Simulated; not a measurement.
# AuRu2, PBEsol: a self-consistent calculation at fixed positions

Program: an electronic-structure code (development build), plane waves with its own PAW datasets. The cell is a known structure type with other elements put in, then strained and with its atoms displaced. It was generated, and needn't be a real material.

## Input

Lengths are in Å, energies in eV and positions fractional. Keys for the starting density, mixing and convergence are left out.

```yaml
crystal:
  lattice:
    - [-0.01176, 2.837215, 2.92592]
    - [2.710969, 0.018364, 2.895795]
    - [2.742219, 2.83834, -0.012886]
  atoms:
    - { symbol: Au, position: [0.019077, 0.95717, 5.5e-05] }
    - { symbol: Ru, position: [0.199127, 0.298067, 0.234584] }
    - { symbol: Ru, position: [0.769605, 0.710912, 0.773503] }
kpoints:
  mp_grid: { grid: [6, 6, 6], shift: [0.5, 0.5, 0.0] }
magnetization:
  spin_polarized: false
scf:
  occupations: { method: methfessel_paxton, width: 0.031 }
  lower_state_search: "off"
hamiltonian:
  pseudopotentials: { kind: paw }
  xc: pbesol
basis:
  ecutwfc: 420
```

## Result

- Free energy: -24634.1991 eV per cell, -8211.3997 eV per atom (its zero depends on the PAW datasets)
- Energy extrapolated to zero smearing: -24634.1990 eV per cell
- Valence electrons: 51
- k-points at the start of the run: 108
- Spin: not polarised

Electrons near each atom are the smooth valence density's integral over a sphere (radii in Å: Au 1.40, Ru 1.40). The spheres may overlap, only waves up to 11 Å⁻¹ are summed, and the values aren't ionic charges.

| Atom | Electrons |
|---|---|
| Au 1 | 19.02 |
| Ru 2 | 15.81 |
| Ru 3 | 15.62 |

Long-wave Fourier components of the smooth valence density, as its integral over the cell times exp(-iG·r), in electrons:

| h k l | d, Å | Re | Im |
|---|---|---|---|
| 0 0 1 | 3.278 | 15.0 | -0.06 |
| 1 0 0 | 3.275 | 16.9 | -1.04 |
| 1 1 1 | 3.257 | 10.8 | 1.77 |
| 0 1 0 | 3.229 | 6.29 | 3.43 |
| 1 1 0 | 2.917 | -7.47 | 0.38 |
| 1 0 1 | 2.829 | -6.14 | -2.58 |
| 0 1 1 | 2.732 | -7.06 | 3.77 |
| 2 1 1 | 2.037 | 18.5 | 1.82 |
| 0 1 -1 | 2.025 | 17.7 | 1.87 |
| 1 0 -1 | 2.010 | 18.5 | 0.58 |
| 1 2 1 | 1.979 | 17.3 | 2.97 |
| 1 1 2 | 1.972 | 17.8 | 1.22 |
| 1 -1 0 | 1.958 | 15.9 | -1.31 |
| 2 1 0 | 1.752 | 3.82 | -0.09 |

This state isn't known to be the ground state.
